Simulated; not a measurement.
# Si2Dy2Al3, PBE: a self-consistent calculation at fixed positions

Program: an electronic-structure code (development build), plane waves with its own PAW datasets. The cell is strained, with displaced atoms. It was generated, and needn't be a real material.

## Input

Lengths are in Å, energies in eV and positions fractional. Keys for the starting density, mixing and convergence are left out.

```yaml
crystal:
  lattice:
    - [0.011888, 3.902569, 0.001774]
    - [4.900858, -1.936315, -0.016927]
    - [1.239413, 0.000874, -6.291669]
  atoms:
    - { symbol: Si, position: [0.094297, 0.185732, 0.358551] }
    - { symbol: Si, position: [0.908978, 0.817054, 0.639363] }
    - { symbol: Dy, position: [0.622502, 0.243395, 0.673894] }
    - { symbol: Dy, position: [0.382197, 0.769206, 0.320024] }
    - { symbol: Al, position: [0.996671, 0.991427, 0.003985] }
    - { symbol: Al, position: [0.305206, 0.614396, 0.861187] }
    - { symbol: Al, position: [0.691195, 0.380127, 0.137958] }
kpoints:
  mp_grid: { grid: [5, 4, 3], shift: [0.0, 0.5, 0.5] }
magnetization:
  spin_polarized: true
scf:
  occupations: { method: fermi_dirac }
hamiltonian:
  pseudopotentials: { kind: paw }
  xc: pbe
basis:
  ecutwfc: 420
```

## Result

- Free energy: -24098.0451 eV per cell, -3442.5779 eV per atom (its zero depends on the PAW datasets)
- Energy extrapolated to zero smearing: -24097.8698 eV per cell
- Valence electrons: 57
- k-points at the start of the run: 30
- Spin: collinear
- Total spin moment of the cell: about 9.4 μB

Electrons near each atom are the smooth valence density's integral over a sphere (radii in Å: Si 1.40, Dy 1.40, Al 1.40). The spheres may overlap, only waves up to 11 Å⁻¹ are summed, and the values aren't ionic charges. The spin moments are the program's own, from other spheres that don't overlap.

| Atom | Electrons | Spin moment, μB |
|---|---|---|
| Si 1 | 3.78 | -0.01 |
| Si 2 | 3.76 | -0.01 |
| Dy 3 | 18.05 | 4.75 |
| Dy 4 | 18.07 | 4.75 |
| Al 5 | 2.23 | -0.03 |
| Al 6 | 2.28 | -0.01 |
| Al 7 | 2.30 | -0.01 |

Long-wave Fourier components of the smooth valence density, as its integral over the cell times exp(-iG·r), in electrons:

| h k l | d, Å | Re | Im |
|---|---|---|---|
| 0 0 1 | 6.288 | -14.7 | -0.37 |
| 0 1 0 | 4.811 | 3.86 | -0.07 |
| 0 1 1 | 4.245 | 21.0 | -0.56 |
| 1 0 0 | 3.624 | -17.6 | 0.29 |
| 1 -1 0 | 3.609 | -18.0 | -0.56 |
| 0 1 -1 | 3.503 | -23.5 | 1.59 |
| 1 0 1 | 3.244 | -8.98 | -0.01 |
| 1 -1 -1 | 3.236 | -8.47 | -0.03 |
| 0 0 2 | 3.144 | -15.9 | -0.65 |
| 1 0 -1 | 3.045 | 23.0 | -0.79 |
| 1 -1 1 | 3.034 | 22.7 | 1.01 |
| 0 1 2 | 2.906 | -19.0 | 0.03 |
| 1 1 0 | 2.485 | 13.5 | -0.70 |
| 1 -2 0 | 2.470 | 13.0 | 0.81 |

This state isn't known to be the ground state. An open f shell has many self-consistent states, and a run often ends in a higher one.
